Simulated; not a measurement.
# BrSb, PBE: a self-consistent calculation at fixed positions

Program: an electronic-structure code (development build), plane waves with its own PAW datasets. The cell is a known structure type with other elements put in, at an estimated volume. It was generated, and needn't be a real material.

## Input

Lengths are in Å, energies in eV and positions fractional. Keys for the starting density, mixing and convergence are left out.

```yaml
crystal:
  lattice:
    - [0.0, 3.241475, 3.241475]
    - [3.241475, 0.0, 3.241475]
    - [3.241475, 3.241475, 0.0]
  atoms:
    - { symbol: Br, position: [0.0, 0.0, 0.0] }
    - { symbol: Sb, position: [0.25, 0.25, 0.25] }
kpoints:
  mp_grid: { grid: [5, 5, 5], shift: [0.0, 0.0, 0.0] }
magnetization:
  spin_polarized: false
scf:
  occupations: { method: fermi_dirac }
  lower_state_search: "off"
hamiltonian:
  pseudopotentials: { kind: paw }
  xc: pbe
basis:
  ecutwfc: 420
```

## Result

- Free energy: -9266.0607 eV per cell, -4633.0303 eV per atom (its zero depends on the PAW datasets)
- Energy extrapolated to zero smearing: -9266.0284 eV per cell
- Valence electrons: 22
- k-points at the start of the run: 10
- Spin: not polarised

Electrons near each atom are the smooth valence density's integral over a sphere (radii in Å: Br 1.40, Sb 1.40). The spheres may overlap, only waves up to 11 Å⁻¹ are summed, and the values aren't ionic charges.

| Atom | Electrons |
|---|---|
| Br 1 | 6.08 |
| Sb 2 | 12.95 |

Long-wave Fourier components of the smooth valence density, as its integral over the cell times exp(-iG·r), in electrons:

| h k l | d, Å | Re | Im |
|---|---|---|---|
| 0 0 1 | 3.743 | 3.87 | -10.3 |
| 0 1 0 | 3.743 | 3.87 | -10.3 |
| 1 0 0 | 3.743 | 3.87 | -10.3 |
| 1 1 1 | 3.743 | 3.87 | 10.3 |
| 0 1 1 | 3.241 | -6.17 | 0.00 |
| 1 0 1 | 3.241 | -6.17 | 0.00 |
| 1 1 0 | 3.241 | -6.17 | 0.00 |
| 0 1 -1 | 2.292 | 8.28 | 0.00 |
| 1 0 -1 | 2.292 | 8.28 | 0.00 |
| 1 1 2 | 2.292 | 8.28 | 0.00 |
| 1 2 1 | 2.292 | 8.28 | 0.00 |
| 1 -1 0 | 2.292 | 8.28 | 0.00 |
| 2 1 1 | 2.292 | 8.28 | 0.00 |
| 0 1 2 | 1.955 | 0.66 | 5.70 |

This state isn't known to be the ground state.
